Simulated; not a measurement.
# F8K2Au2, PBE with spin-orbit coupling: a self-consistent calculation at fixed positions

Program: an electronic-structure code (development build), plane waves with its own PAW datasets. The cell is strained, with displaced atoms. It was generated, and needn't be a real material.

## Input

Lengths are in Å, energies in eV and positions fractional. Keys for the starting density, mixing and convergence are left out.

```yaml
crystal:
  lattice:
    - [0.004848, 5.944742, -0.002016]
    - [5.941977, 0.004848, -0.000759]
    - [2.974133, 2.97671, -5.649072]
  atoms:
    - { symbol: F, position: [0.801691, 0.285674, 0.764335] }
    - { symbol: F, position: [0.314161, 0.465973, 0.759188] }
    - { symbol: F, position: [0.448246, 0.977815, 0.767922] }
    - { symbol: F, position: [0.971988, 0.816232, 0.752248] }
    - { symbol: F, position: [0.716116, 0.505623, 0.247566] }
    - { symbol: F, position: [0.238692, 0.713294, 0.232384] }
    - { symbol: F, position: [0.013485, 0.215891, 0.252546] }
    - { symbol: F, position: [0.545969, 0.048151, 0.218434] }
    - { symbol: K, position: [0.208751, 0.245153, 0.48975] }
    - { symbol: K, position: [0.756657, 0.729809, 0.500323] }
    - { symbol: Au, position: [0.541703, 0.004195, 0.971043] }
    - { symbol: Au, position: [0.035644, 0.462649, 0.019893] }
kpoints:
  mp_grid: { grid: [4, 4, 3], shift: [0.5, 0.5, 0.5] }
magnetization:
  noncollinear: true
  spin_orbit: true
scf:
  occupations: { method: fermi_dirac, width: 0.1073 }
hamiltonian:
  pseudopotentials: { kind: paw_fr }
  xc: pbe
basis:
  ecutwfc: 420
```

## Result

- Free energy: -35911.6805 eV per cell, -2992.6400 eV per atom (its zero depends on the PAW datasets)
- Energy extrapolated to zero smearing: -35911.6804 eV per cell
- Valence electrons: 112
- k-points at the start of the run: 24
- Spin: spinor wavefunctions, with every site's spin moment under 0.01 μB

Electrons near each atom are the smooth valence density's integral over a sphere (radii in Å: F 0.96, K 1.40, Au 1.40). The spheres may overlap, only waves up to 11 Å⁻¹ are summed, and the values aren't ionic charges.

| Atom | Electrons |
|---|---|
| F 1 | 6.78 |
| F 2 | 6.73 |
| F 3 | 6.79 |
| F 4 | 6.63 |
| F 5 | 6.66 |
| F 6 | 6.67 |
| F 7 | 7.04 |
| F 8 | 6.74 |
| K 9 | 7.91 |
| K 10 | 7.86 |
| Au 11 | 18.67 |
| Au 12 | 18.90 |

Long-wave Fourier components of the smooth valence density, as its integral over the cell times exp(-iG·r), in electrons:

| h k l | d, Å | Re | Im |
|---|---|---|---|
| 0 0 1 | 5.648 | 21.0 | 0.59 |
| 1 0 1 | 5.262 | -3.42 | -4.17 |
| 0 1 1 | 5.259 | 0.45 | 2.55 |
| 1 0 0 | 5.259 | 1.32 | 1.22 |
| 0 1 0 | 5.258 | 0.65 | -6.55 |
| 1 1 1 | 4.206 | -29.6 | 6.30 |
| 1 -1 0 | 4.199 | -28.4 | 10.1 |
| 1 1 2 | 3.374 | -38.5 | 0.73 |
| 1 1 0 | 3.372 | -30.8 | 0.70 |
| 1 -1 1 | 3.370 | -35.2 | 10.5 |
| 1 -1 -1 | 3.369 | -38.4 | 5.77 |
| 1 0 2 | 3.182 | 0.84 | -5.48 |
| 0 1 2 | 3.181 | 0.75 | 5.19 |
| 0 1 -1 | 3.180 | 3.14 | -8.30 |

This state isn't known to be the ground state.
